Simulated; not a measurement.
# CdTe, r2SCAN: a self-consistent calculation at fixed positions

Program: an electronic-structure code (development build), plane waves with its own PAW datasets. The cell is a known structure type with other elements put in, at an estimated volume. It was generated, and needn't be a real material.

## Input

Lengths are in Å, energies in eV and positions fractional. Keys for the starting density, mixing and convergence are left out.

```yaml
crystal:
  lattice:
    - [0.0, 3.285514, 3.285514]
    - [3.285514, 0.0, 3.285514]
    - [3.285514, 3.285514, 0.0]
  atoms:
    - { symbol: Cd, position: [0.0, 0.0, 0.0] }
    - { symbol: Te, position: [0.25, 0.25, 0.25] }
kpoints:
  mp_grid: { grid: [5, 5, 5], shift: [0.0, 0.0, 0.0] }
magnetization:
  spin_polarized: false
scf:
  occupations: { method: fermi_dirac, width: 0.0249 }
  lower_state_search: "off"
hamiltonian:
  pseudopotentials: { kind: paw }
  xc: r2scan
basis:
  ecutwfc: 500
```

## Result

- Free energy: -15264.1267 eV per cell, -7632.0633 eV per atom (its zero depends on the PAW datasets)
- Energy extrapolated to zero smearing: -15264.1267 eV per cell
- Valence electrons: 36
- k-points at the start of the run: 10
- Spin: not polarised

Electrons near each atom are the smooth valence density's integral over a sphere (radii in Å: Cd 1.40, Te 1.40). The spheres may overlap, only waves up to 11 Å⁻¹ are summed, and the values aren't ionic charges.

| Atom | Electrons |
|---|---|
| Cd 1 | 18.68 |
| Te 2 | 14.17 |

Long-wave Fourier components of the smooth valence density, as its integral over the cell times exp(-iG·r), in electrons:

| h k l | d, Å | Re | Im |
|---|---|---|---|
| 0 0 1 | 3.794 | 15.3 | -11.2 |
| 0 1 0 | 3.794 | 15.3 | -11.2 |
| 1 0 0 | 3.794 | 15.3 | -11.2 |
| 1 1 1 | 3.794 | 15.3 | 11.2 |
| 0 1 1 | 3.285 | 4.09 | 0.00 |
| 1 0 1 | 3.285 | 4.09 | 0.00 |
| 1 1 0 | 3.285 | 4.09 | 0.00 |
| 0 1 -1 | 2.323 | 18.1 | 0.00 |
| 1 0 -1 | 2.323 | 18.1 | 0.00 |
| 1 1 2 | 2.323 | 18.1 | 0.00 |
| 1 2 1 | 2.323 | 18.1 | 0.00 |
| 1 -1 0 | 2.323 | 18.1 | 0.00 |
| 2 1 1 | 2.323 | 18.1 | 0.00 |
| 1 1 -1 | 1.981 | 9.14 | -5.85 |

This state isn't known to be the ground state.
